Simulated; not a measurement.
# RuNiO2, LDA: a self-consistent calculation at fixed positions

Program: an electronic-structure code (development build), plane waves with its own PAW datasets. The cell is a known structure type with other elements put in, then strained and with its atoms displaced. It was generated, and needn't be a real material.

## Input

Lengths are in Å, energies in eV and positions fractional. Keys for the starting density, mixing and convergence are left out.

```yaml
crystal:
  lattice:
    - [1.452543, 2.482758, -0.002508]
    - [-1.402356, 2.453782, 0.025601]
    - [-0.075615, -1.617582, 6.138831]
  atoms:
    - { symbol: Ru, position: [0.974408, 0.042194, 0.01082] }
    - { symbol: Ni, position: [0.478462, 0.517428, 0.508765] }
    - { symbol: O, position: [0.142764, 0.085449, 0.335341] }
    - { symbol: O, position: [0.929091, 0.891015, 0.658022] }
kpoints:
  mp_grid: { grid: [7, 7, 3], shift: [0.0, 0.0, 0.0] }
magnetization:
  spin_polarized: false
scf:
  occupations: { method: fermi_dirac }
  lower_state_search: "off"
hamiltonian:
  pseudopotentials: { kind: paw }
  xc: lda
basis:
  ecutwfc: 420
```

## Result

- Free energy: -12638.9147 eV per cell, -3159.7287 eV per atom (its zero depends on the PAW datasets)
- Energy extrapolated to zero smearing: -12638.8471 eV per cell
- Valence electrons: 46
- k-points at the start of the run: 74
- Spin: not polarised

Electrons near each atom are the smooth valence density's integral over a sphere (radii in Å: Ru 1.40, Ni 1.38, O 0.95). The spheres may overlap, only waves up to 11 Å⁻¹ are summed, and the values aren't ionic charges.

| Atom | Electrons |
|---|---|
| Ru 1 | 14.95 |
| Ni 2 | 18.87 |
| O 3 | 5.66 |
| O 4 | 5.68 |

Long-wave Fourier components of the smooth valence density, as its integral over the cell times exp(-iG·r), in electrons:

| h k l | d, Å | Re | Im |
|---|---|---|---|
| 0 0 1 | 6.145 | -8.49 | -0.16 |
| 0 0 2 | 3.073 | 19.4 | -3.00 |
| 1 0 0 | 2.466 | 1.33 | -1.73 |
| 1 1 -1 | 2.443 | 0.45 | -2.10 |
| 0 1 0 | 2.435 | 1.40 | -0.20 |
| 1 0 -1 | 2.414 | 19.9 | 3.74 |
| 1 1 0 | 2.389 | 21.3 | -0.78 |
| 0 1 -1 | 2.354 | 19.3 | -2.03 |
| 0 1 1 | 2.182 | 11.2 | -4.57 |
| 1 0 1 | 2.182 | 11.6 | 2.77 |
| 1 1 -2 | 2.167 | 11.2 | 2.98 |
| 1 0 -2 | 2.077 | -10.0 | 0.67 |
| 1 1 1 | 2.060 | -10.6 | 0.03 |
| 0 0 3 | 2.049 | 1.54 | 0.90 |

This state isn't known to be the ground state.
